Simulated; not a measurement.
# Tl3Pd3Gd3, PBE: a self-consistent calculation at fixed positions

Program: an electronic-structure code (development build), plane waves with its own PAW datasets. The cell matches entry 1523616 of the Crystallography Open Database, at 1.047 times its volume per atom.

## Input

Lengths are in Å, energies in eV and positions fractional. Keys for the starting density, mixing and convergence are left out.

```yaml
crystal:
  lattice:
    - [3.942726, 6.828999, 0.0]
    - [-3.942726, 6.828999, 0.0]
    - [0.0, 0.0, 3.865557]
  atoms:
    - { symbol: Tl, position: [0.245, 0.755, 0.0] }
    - { symbol: Tl, position: [0.755, 0.0, 0.0] }
    - { symbol: Tl, position: [0.0, 0.245, 0.0] }
    - { symbol: Pd, position: [0.0, 0.0, 0.5] }
    - { symbol: Pd, position: [0.3333, 0.3334, 0.0] }
    - { symbol: Pd, position: [0.6667, 0.6666, 0.0] }
    - { symbol: Gd, position: [0.585, 0.415, 0.5] }
    - { symbol: Gd, position: [0.415, 0.0, 0.5] }
    - { symbol: Gd, position: [0.0, 0.585, 0.5] }
kpoints:
  mp_grid: { grid: [3, 3, 5], shift: [0.0, 0.0, 0.0] }
magnetization:
  spin_polarized: false
scf:
  occupations: { method: fermi_dirac }
  lower_state_search: "off"
hamiltonian:
  pseudopotentials: { kind: paw }
  xc: pbe
basis:
  ecutwfc: 420
```

## Result

- Free energy: -83232.2086 eV per cell, -9248.0232 eV per atom (its zero depends on the PAW datasets)
- Energy extrapolated to zero smearing: -83230.8955 eV per cell
- Valence electrons: 147
- k-points at the start of the run: 12
- Spin: not polarised

Electrons near each atom are the smooth valence density's integral over a sphere (radii in Å: Tl 1.40, Pd 1.40, Gd 1.40). The spheres may overlap, only waves up to 11 Å⁻¹ are summed, and the values aren't ionic charges.

| Atom | Electrons |
|---|---|
| Tl 1 | 11.43 |
| Tl 2 | 11.43 |
| Tl 3 | 11.43 |
| Pd 4 | 17.44 |
| Pd 5 | 17.27 |
| Pd 6 | 17.27 |
| Gd 7 | 15.83 |
| Gd 8 | 15.83 |
| Gd 9 | 15.83 |

Long-wave Fourier components of the smooth valence density, as its integral over the cell times exp(-iG·r), in electrons:

| h k l | d, Å | Re | Im |
|---|---|---|---|
| 0 1 0 | 6.829 | 0.57 | 0.00 |
| 1 0 0 | 6.829 | 0.59 | 0.00 |
| 1 1 0 | 6.829 | 0.59 | 0.00 |
| 1 -1 0 | 3.943 | 17.6 | -7.09 |
| 1 2 0 | 3.943 | 17.6 | -7.09 |
| 2 1 0 | 3.943 | 17.6 | 7.09 |
| 0 0 1 | 3.866 | 2.02 | 0.00 |
| 0 2 0 | 3.414 | 15.0 | 0.00 |
| 2 0 0 | 3.414 | 15.0 | 0.00 |
| 2 2 0 | 3.414 | 15.0 | 0.00 |
| 0 1 1 | 3.364 | -8.91 | 0.00 |
| 0 1 -1 | 3.364 | -8.91 | 0.00 |
| 1 0 1 | 3.364 | -8.90 | 0.00 |
| 1 0 -1 | 3.364 | -8.90 | 0.00 |

This state isn't known to be the ground state.
